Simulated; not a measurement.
# S4Cr2Cu2, r2SCAN +U: a self-consistent calculation at fixed positions

Program: an electronic-structure code (development build), plane waves with its own PAW datasets. The cell matches entry 1537383 of the Crystallography Open Database, at 0.976 times its volume per atom.

## Input

Lengths are in Å, energies in eV and positions fractional. Keys for the starting density, mixing and convergence are left out.

```yaml
crystal:
  lattice:
    - [0.0, 1.99965569, 12.47739132]
    - [-1.73175876, -0.99983777, 12.47739132]
    - [1.73175876, -0.99983777, 12.47739132]
  atoms:
    - { symbol: S, position: [0.13, 0.13, 0.13] }
    - { symbol: S, position: [0.63, 0.63, 0.63] }
    - { symbol: Cr, position: [0.43, 0.43, 0.43], spin: 3.0 }
    - { symbol: Cr, position: [0.93, 0.93, 0.93], spin: -3.0 }
    - { symbol: S, position: [0.065, 0.065, 0.065] }
    - { symbol: S, position: [0.565, 0.565, 0.565] }
    - { symbol: Cu, position: [0.0, 0.0, 0.0], spin: 1.0 }
    - { symbol: Cu, position: [0.5, 0.5, 0.5], spin: -1.0 }
kpoints:
  mp_grid: { grid: [6, 6, 6], shift: [0.0, 0.0, 0.0] }
magnetization:
  spin_polarized: true
scf:
  occupations: { method: fermi_dirac, width: 0.0413 }
hamiltonian:
  pseudopotentials: { kind: paw }
  xc: r2scan
  hubbard:
    projectors: all-electron-ortho-atomic
    sites:
      - { species: Cr, l: d, u_eff: 5.04 }
      - { species: Cu, l: d, u_eff: 1.67 }
basis:
  ecutwfc: 500
```

## Result

- Free energy: -23647.2760 eV per cell, -2955.9095 eV per atom (its zero depends on the PAW datasets)
- Energy extrapolated to zero smearing: -23647.2727 eV per cell
- Valence electrons: 90
- k-points at the start of the run: 32
- Spin: collinear
- Total spin moment of the cell: about 0.0 μB

Electrons near each atom are the smooth valence density's integral over a sphere (radii in Å: S 1.32, Cr 1.40, Cu 1.40). The spheres may overlap, only waves up to 11 Å⁻¹ are summed, and the values aren't ionic charges. The spin moments are the program's own, from other spheres that don't overlap.

| Atom | Electrons | Spin moment, μB |
|---|---|---|
| S 1 | 5.71 | -0.17 |
| S 2 | 5.71 | 0.17 |
| Cr 3 | 13.78 | 3.25 |
| Cr 4 | 13.78 | -3.25 |
| S 5 | 5.60 | -0.27 |
| S 6 | 5.60 | 0.27 |
| Cu 7 | 18.47 | 0.00 |
| Cu 8 | 18.47 | 0.00 |

Long-wave Fourier components of the smooth valence density, as its integral over the cell times exp(-iG·r), in electrons:

| h k l | d, Å | Re | Im |
|---|---|---|---|
| 2 2 2 | 6.239 | 7.68 | 15.4 |
| 4 4 4 | 3.119 | 35.8 | -8.60 |
| 1 0 1 | 2.962 | 44.1 | 5.48 |
| 1 1 0 | 2.962 | 44.1 | 5.48 |
| 0 1 1 | 2.962 | 44.1 | 5.48 |
| 1 1 2 | 2.856 | 20.0 | 13.7 |
| 1 2 1 | 2.856 | 20.0 | 13.7 |
| 2 1 1 | 2.856 | 20.0 | 13.7 |
| 3 2 3 | 2.525 | 11.2 | -6.51 |
| 3 3 2 | 2.525 | 11.2 | -6.51 |
| 2 3 3 | 2.525 | 11.2 | -6.51 |
| 3 3 4 | 2.341 | 18.2 | -15.2 |
| 3 4 3 | 2.341 | 18.2 | -15.2 |
| 4 3 3 | 2.341 | 18.2 | -15.2 |

This state isn't known to be the ground state.
